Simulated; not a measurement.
# I, a composed functional: a self-consistent calculation at fixed positions

Program: an electronic-structure code (development build), plane waves with its own PAW datasets. The system is an isolated atom, molecule or cluster in a periodic box.

## Input

Lengths are in Å, energies in eV and positions fractional. Keys for the starting density, mixing and convergence are left out.

```yaml
crystal:
  lattice:
    - [11.848419, 0.0, 0.0]
    - [0.0, 9.043729, 0.0]
    - [0.0, 0.0, 10.554469]
  atoms:
    - { symbol: I, position: [0.690242, 0.506047, 0.437103] }
kpoints:
  mp_grid: { grid: [1, 1, 1], shift: [0.0, 0.0, 0.0] }
magnetization:
  spin_polarized: false
scf:
  occupations: { method: fermi_dirac, width: 0.0853 }
  lower_state_search: "off"
hamiltonian:
  pseudopotentials: { kind: paw }
  xc:
    exchange: { pbe: { weight: 1.0, kappa: 1.285, mu: 0.2118 } }
    correlation: lda
basis:
  ecutwfc: 420
```

## Result

- Free energy: -7572.5463 eV per cell, -7572.5463 eV per atom (its zero depends on the PAW datasets)
- Energy extrapolated to zero smearing: -7572.4310 eV per cell
- Valence electrons: 17
- k-points at the start of the run: 1
- Spin: not polarised

Electrons near each atom are the smooth valence density's integral over a sphere (radii in Å: I 1.40). The spheres may overlap, only waves up to 11 Å⁻¹ are summed, and the values aren't ionic charges.

| Atom | Electrons |
|---|---|
| I 1 | 14.88 |

Long-wave Fourier components of the smooth valence density, as its integral over the cell times exp(-iG·r), in electrons:

| h k l | d, Å | Re | Im |
|---|---|---|---|
| 1 0 0 | 11.848 | -5.98 | 15.2 |
| 0 0 1 | 10.555 | -14.9 | -6.21 |
| 0 1 0 | 9.044 | -15.8 | 0.60 |
| 1 0 1 | 7.881 | 10.8 | -11.1 |
| 1 0 -1 | 7.881 | -0.31 | -15.5 |
| 1 1 0 | 7.189 | 5.05 | -14.4 |
| 1 -1 0 | 7.189 | 6.12 | -14.0 |
| 0 1 1 | 6.867 | 14.1 | 5.28 |
| 0 1 -1 | 6.867 | 13.7 | -6.34 |
| 1 1 1 | 5.942 | -9.72 | 10.8 |
| 1 1 -1 | 5.942 | 0.84 | 14.5 |
| 1 -1 1 | 5.942 | -10.5 | 10.0 |
| 1 -1 -1 | 5.942 | -0.27 | 14.5 |
| 2 0 0 | 5.924 | -10.6 | -9.91 |

This state isn't known to be the ground state.
